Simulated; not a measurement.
# Cd4H2, r2SCAN: a self-consistent calculation at fixed positions

Program: an electronic-structure code (development build), plane waves with its own PAW datasets. The cell is a known structure type with other elements put in, at an estimated volume. It was generated, and needn't be a real material.

## Input

Lengths are in Å, energies in eV and positions fractional. Keys for the starting density, mixing and convergence are left out.

```yaml
crystal:
  lattice:
    - [-2.204958, 3.483102, 3.780989]
    - [4.409917, 0.0, 0.0]
    - [2.204958, 3.483102, -3.780989]
  atoms:
    - { symbol: Cd, position: [0.2073, 0.1663, 0.8747] }
    - { symbol: Cd, position: [0.6253, 0.1663, 0.2927] }
    - { symbol: Cd, position: [0.7927, 0.8337, 0.1253] }
    - { symbol: Cd, position: [0.3747, 0.8337, 0.7073] }
    - { symbol: H, position: [0.7781, 0.5281, 0.7219] }
    - { symbol: H, position: [0.2219, 0.4719, 0.2781] }
kpoints:
  mp_grid: { grid: [4, 5, 4], shift: [0.0, 0.0, 0.0] }
magnetization:
  spin_polarized: false
scf:
  occupations: { method: fermi_dirac }
  lower_state_search: "off"
hamiltonian:
  pseudopotentials: { kind: paw }
  xc: r2scan
basis:
  ecutwfc: 500
```

## Result

- Free energy: -33099.2464 eV per cell, -5516.5411 eV per atom (its zero depends on the PAW datasets)
- Energy extrapolated to zero smearing: -33099.2245 eV per cell
- Valence electrons: 82
- k-points at the start of the run: 27
- Spin: not polarised

Electrons near each atom are the smooth valence density's integral over a sphere (radii in Å: Cd 1.40, H 0.66). The spheres may overlap, only waves up to 11 Å⁻¹ are summed, and the values aren't ionic charges.

| Atom | Electrons |
|---|---|
| Cd 1 | 18.88 |
| Cd 2 | 18.88 |
| Cd 3 | 18.88 |
| Cd 4 | 18.88 |
| H 5 | 0.51 |
| H 6 | 0.51 |

Long-wave Fourier components of the smooth valence density, as its integral over the cell times exp(-iG·r), in electrons:

| h k l | d, Å | Re | Im |
|---|---|---|---|
| 0 0 1 | 5.123 | 14.8 | 0.00 |
| 1 0 0 | 5.123 | -14.8 | 0.00 |
| 0 1 0 | 3.809 | 29.1 | 0.00 |
| 1 -1 -1 | 3.809 | 29.1 | 0.00 |
| 1 0 -1 | 3.781 | -28.8 | 0.00 |
| 1 0 1 | 3.483 | 49.6 | 0.00 |
| 1 -1 -2 | 2.654 | 11.3 | 0.00 |
| 2 -1 -1 | 2.654 | -11.3 | 0.00 |
| 0 1 -1 | 2.654 | 11.3 | 0.00 |
| 1 1 0 | 2.654 | -11.3 | 0.00 |
| 0 1 2 | 2.571 | 22.1 | 0.00 |
| 1 1 1 | 2.571 | 22.1 | 0.00 |
| 2 -1 0 | 2.571 | 22.1 | 0.00 |
| 1 -1 1 | 2.571 | 22.1 | 0.00 |

This state isn't known to be the ground state.
